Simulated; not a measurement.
# Cd2Ir2O6, PBE with spin-orbit coupling: a self-consistent calculation at fixed positions

Program: an electronic-structure code (development build), plane waves with its own PAW datasets. The cell is a known structure type with other elements put in, at an estimated volume. It was generated, and needn't be a real material.

## Input

Lengths are in Å, energies in eV and positions fractional. Keys for the starting density, mixing and convergence are left out.

```yaml
crystal:
  lattice:
    - [2.069441, -4.714332, 0.0]
    - [2.069441, -1.902947, -4.313192]
    - [4.33505, 1.902947, 4.313192]
  atoms:
    - { symbol: Cd, position: [0.0, 0.0, 0.0] }
    - { symbol: Cd, position: [0.5, 0.0, 0.5] }
    - { symbol: Ir, position: [0.75, 0.5, 0.75] }
    - { symbol: Ir, position: [0.25, 0.5, 0.25] }
    - { symbol: O, position: [0.25, 0.5, 0.75] }
    - { symbol: O, position: [0.25, 0.0, 0.75] }
    - { symbol: O, position: [0.75, 0.0, 0.75] }
    - { symbol: O, position: [0.75, 0.5, 0.25] }
    - { symbol: O, position: [0.75, 0.0, 0.25] }
    - { symbol: O, position: [0.25, 0.0, 0.25] }
kpoints:
  mp_grid: { grid: [4, 5, 3], shift: [0.5, 0.0, 0.5] }
magnetization:
  noncollinear: true
  spin_orbit: true
scf:
  occupations: { method: fermi_dirac }
hamiltonian:
  pseudopotentials: { kind: paw_fr }
  xc: pbe
basis:
  ecutwfc: 420
```

## Result

- Free energy: -43829.1542 eV per cell, -4382.9154 eV per atom (its zero depends on the PAW datasets)
- Energy extrapolated to zero smearing: -43828.9151 eV per cell
- Valence electrons: 110
- k-points at the start of the run: 30
- Spin: spinor wavefunctions, with every site's spin moment under 0.01 μB

Electrons near each atom are the smooth valence density's integral over a sphere (radii in Å: Cd 1.40, Ir 1.40, O 0.95). The spheres may overlap, only waves up to 11 Å⁻¹ are summed, and the values aren't ionic charges.

| Atom | Electrons |
|---|---|
| Cd 1 | 19.43 |
| Cd 2 | 19.43 |
| Ir 3 | 15.12 |
| Ir 4 | 15.12 |
| O 5 | 5.50 |
| O 6 | 5.50 |
| O 7 | 5.50 |
| O 8 | 5.50 |
| O 9 | 5.50 |
| O 10 | 5.50 |

Long-wave Fourier components of the smooth valence density, as its integral over the cell times exp(-iG·r), in electrons:

| h k l | d, Å | Re | Im |
|---|---|---|---|
| 0 1 0 | 3.949 | 16.9 | 0.00 |
| 1 0 1 | 3.949 | 16.9 | 0.00 |
| 1 1 -1 | 3.949 | 16.9 | 0.00 |
| 0 1 -2 | 3.078 | 38.2 | 0.00 |
| 1 1 1 | 3.078 | 38.2 | 0.00 |
| 1 0 -1 | 3.078 | 38.2 | 0.00 |
| 0 0 2 | 2.836 | -18.0 | 0.00 |
| 1 2 -1 | 2.574 | 32.9 | 0.00 |
| 1 -1 1 | 2.574 | 32.9 | 0.00 |
| 2 1 0 | 2.574 | 32.9 | 0.00 |
| 0 2 -2 | 2.157 | -12.6 | 0.00 |
| 2 0 0 | 2.157 | -12.5 | 0.00 |
| 2 2 0 | 2.157 | -12.5 | 0.00 |
| 0 2 0 | 1.975 | 47.1 | 0.00 |

This state isn't known to be the ground state.
